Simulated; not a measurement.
# F6CoAlInTlS2, a composed functional: a self-consistent calculation at fixed positions

Program: an electronic-structure code (development build), plane waves with its own PAW datasets. The cell is a stack of two films. It was generated, and needn't be a real material.

## Input

Lengths are in Å, energies in eV and positions fractional. Keys for the starting density, mixing and convergence are left out.

```yaml
crystal:
  lattice:
    - [4.604113, 0.005611, -0.048729]
    - [-2.161257, -8.675662, -0.025895]
    - [-0.055338, 0.028709, 5.286116]
  atoms:
    - { symbol: F, position: [0.168545, 0.081797, 0.359886] }
    - { symbol: F, position: [0.248906, 0.375303, 0.258626] }
    - { symbol: F, position: [0.138992, 0.665285, 0.370264] }
    - { symbol: F, position: [0.749241, 0.784131, 0.232753] }
    - { symbol: F, position: [0.703969, 0.460054, 0.327409] }
    - { symbol: F, position: [0.736413, 0.142745, 0.239195] }
    - { symbol: Co, position: [0.443263, 0.908639, 0.343845] }
    - { symbol: Al, position: [0.039465, 0.188096, 0.078951] }
    - { symbol: In, position: [0.887336, 0.460992, 0.567563] }
    - { symbol: Tl, position: [0.209474, 0.07095, 0.762086] }
    - { symbol: S, position: [0.005633, 0.724136, 0.717704] }
    - { symbol: S, position: [0.389863, 0.391988, 0.880351] }
kpoints:
  mp_grid: { grid: [4, 2, 4], shift: [0.5, 0.5, 0.0] }
magnetization:
  spin_polarized: false
scf:
  occupations: { method: fermi_dirac, width: 0.0117 }
  lower_state_search: "off"
hamiltonian:
  pseudopotentials: { kind: paw }
  xc:
    exchange: { pbe: { weight: 1.0, kappa: 0.737, mu: 0.2127 } }
    correlation: pbesol
basis:
  ecutwfc: 420
```

## Result

- Free energy: -29359.2927 eV per cell, -2446.6077 eV per atom (its zero depends on the PAW datasets)
- Energy extrapolated to zero smearing: -29359.2884 eV per cell
- Valence electrons: 100
- k-points at the start of the run: 16
- Spin: not polarised

Electrons near each atom are the smooth valence density's integral over a sphere (radii in Å: F 0.96, Co 1.39, Al 1.40, In 1.40, Tl 1.40, S 1.32). The spheres may overlap, only waves up to 11 Å⁻¹ are summed, and the values aren't ionic charges.

| Atom | Electrons |
|---|---|
| F 1 | 6.75 |
| F 2 | 6.70 |
| F 3 | 6.62 |
| F 4 | 6.58 |
| F 5 | 7.15 |
| F 6 | 6.79 |
| Co 7 | 15.92 |
| Al 8 | 3.92 |
| In 9 | 13.25 |
| Tl 10 | 11.45 |
| S 11 | 5.06 |
| S 12 | 5.19 |

Long-wave Fourier components of the smooth valence density, as its integral over the cell times exp(-iG·r), in electrons:

| h k l | d, Å | Re | Im |
|---|---|---|---|
| 0 1 0 | 8.673 | 5.18 | -1.89 |
| 0 0 1 | 5.285 | -24.0 | -26.1 |
| 0 1 -1 | 4.535 | -2.92 | -0.84 |
| 0 1 1 | 4.491 | 8.75 | -12.6 |
| 1 0 0 | 4.465 | 2.91 | -8.92 |
| 1 -1 0 | 4.433 | -7.66 | -12.4 |
| 0 2 0 | 4.336 | 14.9 | 7.25 |
| 1 1 0 | 3.627 | -15.1 | -16.2 |
| 1 -2 0 | 3.575 | 0.58 | 15.9 |
| 1 0 -1 | 3.450 | -10.7 | -12.8 |
| 1 -1 -1 | 3.425 | 4.38 | -1.46 |
| 1 0 1 | 3.373 | 2.63 | 13.2 |
| 0 2 -1 | 3.371 | -22.1 | -6.88 |
| 1 -1 1 | 3.368 | 30.9 | 16.9 |

This state isn't known to be the ground state.
